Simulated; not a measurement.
# PtGa, a composed functional with spin-orbit coupling: a self-consistent calculation at fixed positions

Program: an electronic-structure code (development build), plane waves with its own PAW datasets. The cell is a known structure type with other elements put in, then strained and with its atoms displaced. It was generated, and needn't be a real material.

## Input

Lengths are in Å, energies in eV and positions fractional. Keys for the starting density, mixing and convergence are left out.

```yaml
crystal:
  lattice:
    - [3.095959, 0.000265, -0.006441]
    - [0.000265, 3.071891, -0.012726]
    - [-0.006441, -0.012726, 3.089884]
  atoms:
    - { symbol: Pt, position: [0.44935, 0.569109, 0.449924] }
    - { symbol: Ga, position: [0.12846, 0.088048, 0.058488] }
kpoints:
  mp_grid: { grid: [4, 4, 4], shift: [0, 0, 0] }
magnetization:
  noncollinear: true
  spin_orbit: true
scf:
  occupations: { method: gaussian, width: 0.0439 }
hamiltonian:
  pseudopotentials: { kind: paw_fr }
  xc:
    exchange: pbe
    correlation: pbe
    exx: { coeff: 0.233, omega: 0.217 }
basis:
  ecutwfc: 420
```

## Result

The hybrid ran on the mesh above. Its free energy and density were then corrected to a 6×6×6 mesh, by adding the change that a PBE run showed between the two meshes.

- Free energy: -16321.0242 eV per cell, -8160.5121 eV per atom (its zero depends on the PAW datasets)
- Valence electrons: 31
- k-points at the start of the run: 36
- Spin: spinor wavefunctions, with every site's spin moment under 0.01 μB

Electrons near each atom are the smooth valence density's integral over a sphere (radii in Å: Pt 1.40, Ga 1.40). The spheres may overlap, only waves up to 11 Å⁻¹ are summed, and the values aren't ionic charges.

| Atom | Electrons |
|---|---|
| Pt 1 | 17.43 |
| Ga 2 | 12.93 |

Long-wave Fourier components of the smooth valence density, as its integral over the cell times exp(-iG·r), in electrons:

| h k l | d, Å | Re | Im |
|---|---|---|---|
| 1 0 0 | 3.096 | -4.29 | -10.3 |
| 0 0 1 | 3.090 | -2.06 | -6.86 |
| 0 1 0 | 3.072 | -2.33 | -0.14 |
| 1 0 -1 | 2.192 | 14.1 | -3.15 |
| 0 1 -1 | 2.188 | 12.7 | -6.38 |
| 1 0 1 | 2.182 | 8.68 | -2.44 |
| 1 1 0 | 2.181 | 8.80 | -8.05 |
| 1 -1 0 | 2.180 | 12.5 | 3.15 |
| 0 1 1 | 2.170 | 11.7 | -6.70 |
| 1 1 -1 | 1.789 | -1.21 | -3.19 |
| 1 -1 1 | 1.784 | 2.70 | -8.17 |
| 1 -1 -1 | 1.779 | 1.68 | -1.44 |
| 1 1 1 | 1.774 | -5.94 | -7.23 |
| 2 0 0 | 1.548 | 2.62 | -3.41 |

This state isn't known to be the ground state.
